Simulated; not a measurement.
# PtCu3, PBEsol: a self-consistent calculation at fixed positions

Program: an electronic-structure code (development build), plane waves with its own PAW datasets. The cell is strained, with displaced atoms. It was generated, and needn't be a real material.

## Input

Lengths are in Å, energies in eV and positions fractional. Keys for the starting density, mixing and convergence are left out.

```yaml
crystal:
  lattice:
    - [3.509562, 0.01117, -0.046944]
    - [0.01117, 3.589527, -0.087936]
    - [-0.046944, -0.087936, 3.619578]
  atoms:
    - { symbol: Pt, position: [0.010174, 0.01029, 0.038117] }
    - { symbol: Cu, position: [0.052724, 0.483926, 0.450341] }
    - { symbol: Cu, position: [0.509399, 0.000677, 0.520771] }
    - { symbol: Cu, position: [0.536952, 0.546679, 0.003014] }
kpoints:
  mp_grid: { grid: [5, 5, 5], shift: [0.5, 0.0, 0.0] }
magnetization:
  spin_polarized: false
scf:
  occupations: { method: fermi_dirac }
  lower_state_search: "off"
hamiltonian:
  pseudopotentials: { kind: paw }
  xc: pbesol
basis:
  ecutwfc: 420
```

## Result

- Free energy: -32149.5805 eV per cell, -8037.3951 eV per atom (its zero depends on the PAW datasets)
- Energy extrapolated to zero smearing: -32149.5579 eV per cell
- Valence electrons: 75
- k-points at the start of the run: 63
- Spin: not polarised

Electrons near each atom are the smooth valence density's integral over a sphere (radii in Å: Pt 1.40, Cu 1.40). The spheres may overlap, only waves up to 11 Å⁻¹ are summed, and the values aren't ionic charges.

| Atom | Electrons |
|---|---|
| Pt 1 | 17.56 |
| Cu 2 | 19.34 |
| Cu 3 | 19.18 |
| Cu 4 | 19.22 |

Long-wave Fourier components of the smooth valence density, as its integral over the cell times exp(-iG·r), in electrons:

| h k l | d, Å | Re | Im |
|---|---|---|---|
| 0 0 1 | 3.615 | -2.55 | -6.08 |
| 0 1 0 | 3.586 | -2.38 | 2.07 |
| 1 0 0 | 3.509 | -3.61 | -1.35 |
| 0 1 -1 | 2.610 | -4.03 | 0.76 |
| 1 0 -1 | 2.551 | -1.47 | 13.4 |
| 1 1 0 | 2.515 | -5.82 | -3.95 |
| 1 -1 0 | 2.501 | -3.13 | 7.10 |
| 0 1 1 | 2.486 | -5.13 | 8.49 |
| 1 0 1 | 2.486 | -4.60 | -1.60 |
| 1 1 -1 | 2.118 | 39.3 | -10.3 |
| 1 -1 1 | 2.072 | 41.2 | -4.65 |
| 1 -1 -1 | 2.042 | 37.8 | -4.45 |
| 1 1 1 | 2.015 | 38.3 | -9.48 |
| 0 0 2 | 1.808 | 33.5 | 0.59 |

This state isn't known to be the ground state.
